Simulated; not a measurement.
# EuBAl2Co2, a composed functional: a self-consistent calculation at fixed positions

Program: an electronic-structure code (development build), plane waves with its own PAW datasets. The cell is a known structure type with other elements put in, at an estimated volume. It was generated, and needn't be a real material.

## Input

Lengths are in Å, energies in eV and positions fractional. Keys for the starting density, mixing and convergence are left out.

```yaml
crystal:
  lattice:
    - [4.121074, 0.0, 0.0]
    - [0.0, 4.121074, 0.0]
    - [0.0, 0.0, 5.541061]
  atoms:
    - { symbol: Eu, position: [0.0, 0.0, 0.5] }
    - { symbol: B, position: [0.0, 0.0, 0.0] }
    - { symbol: Al, position: [0.5, 0.5, 0.2537] }
    - { symbol: Al, position: [0.5, 0.5, 0.7463] }
    - { symbol: Co, position: [0.0, 0.5, 0.0] }
    - { symbol: Co, position: [0.5, 0.0, 0.0] }
kpoints:
  mp_grid: { grid: [3, 3, 2], shift: [0, 0, 0] }
magnetization:
  spin_polarized: false
scf:
  occupations: { method: fermi_dirac }
hamiltonian:
  pseudopotentials: { kind: paw }
  xc:
    exchange: pbe
    correlation: pbe
    exx: { coeff: 0.303, omega: 0.217 }
basis:
  ecutwfc: 420
```

## Result

The hybrid ran on the mesh above. Its free energy and density were then corrected to a 5×5×3 mesh, by adding the change that a PBE run showed between the two meshes.

- Free energy: -20241.4555 eV per cell, -3373.5759 eV per atom (its zero depends on the PAW datasets)
- Valence electrons: 60
- Spin: not polarised

Electrons near each atom are the smooth valence density's integral over a sphere (radii in Å: Eu 1.40, B 1.15, Al 1.40, Co 1.39). The spheres may overlap, only waves up to 11 Å⁻¹ are summed, and the values aren't ionic charges.

| Atom | Electrons |
|---|---|
| Eu 1 | 14.60 |
| B 2 | 2.75 |
| Al 3 | 2.23 |
| Al 4 | 2.23 |
| Co 5 | 16.97 |
| Co 6 | 16.97 |

Long-wave Fourier components of the smooth valence density, as its integral over the cell times exp(-iG·r), in electrons:

| h k l | d, Å | Re | Im |
|---|---|---|---|
| 0 0 1 | 5.541 | 19.4 | 0.00 |
| 0 1 0 | 4.121 | 11.5 | 0.00 |
| 1 0 0 | 4.121 | 11.5 | 0.00 |
| 0 1 1 | 3.307 | -8.69 | 0.00 |
| 0 1 -1 | 3.307 | -8.69 | 0.00 |
| 1 0 1 | 3.307 | -8.69 | 0.00 |
| 1 0 -1 | 3.307 | -8.69 | 0.00 |
| 1 1 0 | 2.914 | -13.7 | 0.00 |
| 1 -1 0 | 2.914 | -13.7 | 0.00 |
| 0 0 2 | 2.771 | 33.2 | 0.00 |
| 1 1 1 | 2.579 | -30.3 | 0.00 |
| 1 1 -1 | 2.579 | -30.3 | 0.00 |
| 1 -1 1 | 2.579 | -30.3 | 0.00 |
| 1 -1 -1 | 2.579 | -30.3 | 0.00 |

A later search on this cell and these settings reached a lower state, so the state above isn't the ground state.
